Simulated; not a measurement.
# Au8Y12, a composed functional: a self-consistent calculation at fixed positions

Program: an electronic-structure code (development build), plane waves with its own PAW datasets. The cell is a slab in vacuum. It was generated, and needn't be a real material.

## Input

Lengths are in Å, energies in eV and positions fractional. Keys for the starting density, mixing and convergence are left out.

```yaml
crystal:
  lattice:
    - [11.316153, 0.0, 0.0]
    - [-0.030892, -3.917522, 0.0]
    - [0.0, 0.0, 22.532688]
  atoms:
    - { symbol: Au, position: [0.077075, 0.947784, 0.211976] }
    - { symbol: Au, position: [0.589325, 0.926114, 0.471896] }
    - { symbol: Au, position: [0.932411, 0.994937, 0.03728] }
    - { symbol: Au, position: [0.417103, 0.048158, 0.283638] }
    - { symbol: Au, position: [0.808169, 0.967659, 0.222062] }
    - { symbol: Au, position: [0.314918, 0.959169, 0.471437] }
    - { symbol: Au, position: [0.4563, 0.919215, 0.154035] }
    - { symbol: Au, position: [0.954427, 0.952783, 0.40859] }
    - { symbol: "Y", position: [0.173071, 0.919979, 0.093467] }
    - { symbol: "Y", position: [0.703283, 0.94375, 0.353347] }
    - { symbol: "Y", position: [0.692969, 0.037007, 0.102076] }
    - { symbol: "Y", position: [0.198234, 0.921266, 0.34291] }
    - { symbol: "Y", position: [0.589208, 0.452658, 0.207612] }
    - { symbol: "Y", position: [0.110237, 0.463403, 0.468154] }
    - { symbol: "Y", position: [0.439129, 0.489503, 0.04112] }
    - { symbol: "Y", position: [0.94746, 0.462666, 0.295841] }
    - { symbol: "Y", position: [0.25788, 0.479861, 0.227131] }
    - { symbol: "Y", position: [0.809745, 0.437933, 0.468638] }
    - { symbol: "Y", position: [0.924657, 0.48761, 0.133995] }
    - { symbol: "Y", position: [0.444258, 0.427774, 0.384594] }
kpoints:
  mp_grid: { grid: [2, 5, 1], shift: [0.0, 0.5, 0.0] }
magnetization:
  spin_polarized: false
scf:
  occupations: { method: gaussian, width: 0.0236 }
  lower_state_search: "off"
hamiltonian:
  pseudopotentials: { kind: paw }
  xc: { exchange: { slater: 0.22, pbe: 0.78 }, correlation: pbe }
basis:
  ecutwfc: 420
```

## Result

- Free energy: -150332.0985 eV per cell, -7516.6049 eV per atom (its zero depends on the PAW datasets)
- Energy extrapolated to zero smearing: -150332.0941 eV per cell
- Valence electrons: 284
- k-points at the start of the run: 6
- Spin: not polarised

Electrons near each atom are the smooth valence density's integral over a sphere (radii in Å: Au 1.40, Y 1.40). The spheres may overlap, only waves up to 11 Å⁻¹ are summed, and the values aren't ionic charges.

| Atom | Electrons |
|---|---|
| Au 1 | 17.98 |
| Au 2 | 17.76 |
| Au 3 | 17.79 |
| Au 4 | 17.97 |
| Au 5 | 17.90 |
| Au 6 | 17.78 |
| Au 7 | 17.94 |
| Au 8 | 17.95 |
| Y 9 | 8.78 |
| Y 10 | 8.82 |
| Y 11 | 8.90 |
| Y 12 | 8.90 |
| Y 13 | 8.93 |
| Y 14 | 8.80 |
| Y 15 | 8.72 |
| Y 16 | 8.82 |
| Y 17 | 8.94 |
| Y 18 | 8.82 |
| Y 19 | 8.89 |
| Y 20 | 8.82 |

Long-wave Fourier components of the smooth valence density, as its integral over the cell times exp(-iG·r), in electrons:

| h k l | d, Å | Re | Im |
|---|---|---|---|
| 0 0 1 | 22.533 | -25.2 | -176 |
| 1 0 0 | 11.316 | 4.38 | -0.35 |
| 0 0 2 | 11.266 | 2.02 | -2.74 |
| 1 0 1 | 10.112 | 9.27 | 4.65 |
| 1 0 -1 | 10.112 | 12.6 | 10.8 |
| 1 0 2 | 7.984 | 6.88 | 5.61 |
| 1 0 -2 | 7.984 | -4.07 | 4.28 |
| 0 0 3 | 7.511 | -42.9 | -40.8 |
| 1 0 3 | 6.258 | 21.3 | -5.90 |
| 1 0 -3 | 6.258 | 6.52 | 4.71 |
| 2 0 0 | 5.658 | 29.7 | 30.2 |
| 0 0 4 | 5.633 | 32.1 | 35.3 |
| 2 0 1 | 5.487 | 33.3 | -9.80 |
| 2 0 -1 | 5.487 | -3.95 | 26.7 |

This state isn't known to be the ground state.
